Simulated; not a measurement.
# SbO4Ba4, a composed functional: a self-consistent calculation at fixed positions

Program: an electronic-structure code (development build), plane waves with its own PAW datasets. The system is an isolated atom, molecule or cluster in a periodic box.

## Input

Lengths are in Å, energies in eV and positions fractional. Keys for the starting density, mixing and convergence are left out.

```yaml
crystal:
  lattice:
    - [14.759924, 0.0, 0.0]
    - [0.0, 14.019144, 0.0]
    - [0.0, 0.0, 16.531488]
  atoms:
    - { symbol: Sb, position: [0.544077299, 0.596985469, 0.46653443] }
    - { symbol: O, position: [0.413227245, 0.547272087, 0.441789817] }
    - { symbol: Ba, position: [0.424649016, 0.352707213, 0.425100167] }
    - { symbol: O, position: [0.576050979, 0.4587694, 0.434339446] }
    - { symbol: Ba, position: [0.335005348, 0.606710964, 0.305006443] }
    - { symbol: O, position: [0.632473957, 0.556705688, 0.560995545] }
    - { symbol: O, position: [0.461113959, 0.647292787, 0.564113941] }
    - { symbol: Ba, position: [0.664994652, 0.428844134, 0.299105161] }
    - { symbol: Ba, position: [0.549351786, 0.584392864, 0.700894839] }
kpoints:
  mp_grid: { grid: [1, 1, 1], shift: [0.0, 0.0, 0.0] }
magnetization:
  spin_polarized: true
scf:
  occupations: { method: fermi_dirac, width: 0.0226 }
hamiltonian:
  pseudopotentials: { kind: paw }
  xc: { exchange: r2scan, correlation: pbesol }
basis:
  ecutwfc: 500
```

## Result

- Free energy: -32682.3725 eV per cell, -3631.3747 eV per atom (its zero depends on the PAW datasets)
- Energy extrapolated to zero smearing: -32682.3725 eV per cell
- Valence electrons: 79
- k-points at the start of the run: 1
- Spin: collinear
- Total spin moment of the cell: about -1.0 μB

Electrons near each atom are the smooth valence density's integral over a sphere (radii in Å: Sb 1.40, O 0.95, Ba 1.40). The spheres may overlap, only waves up to 11 Å⁻¹ are summed, and the values aren't ionic charges. The spin moments are the program's own, from other spheres that don't overlap.

| Atom | Electrons | Spin moment, μB |
|---|---|---|
| Sb 1 | 13.14 | 0.00 |
| O 2 | 5.61 | 0.00 |
| Ba 3 | 7.31 | -0.02 |
| O 4 | 5.64 | 0.00 |
| Ba 5 | 7.29 | -0.02 |
| O 6 | 5.57 | 0.00 |
| O 7 | 5.54 | 0.00 |
| Ba 8 | 7.30 | -0.02 |
| Ba 9 | 7.33 | 0.00 |

Long-wave Fourier components of the smooth valence density, as its integral over the cell times exp(-iG·r), in electrons:

| h k l | d, Å | Re | Im |
|---|---|---|---|
| 0 0 1 | 16.532 | -54.4 | -16.5 |
| 1 0 0 | 14.760 | -61.4 | 5.32 |
| 0 1 0 | 14.019 | -62.2 | 14.7 |
| 1 0 1 | 11.010 | 40.4 | 4.13 |
| 1 0 -1 | 11.010 | 49.7 | -11.1 |
| 0 1 1 | 10.692 | 35.7 | 1.86 |
| 0 1 -1 | 10.692 | 50.0 | -23.7 |
| 1 1 0 | 10.165 | 50.5 | -19.8 |
| 1 -1 0 | 10.165 | 45.6 | 6.20 |
| 1 1 1 | 8.659 | -23.9 | 1.49 |
| 1 1 -1 | 8.659 | -43.5 | 27.2 |
| 1 -1 1 | 8.659 | -40.3 | -4.20 |
| 1 -1 -1 | 8.659 | -33.0 | -6.38 |
| 0 0 2 | 8.266 | 15.1 | 16.8 |

This state isn't known to be the ground state.
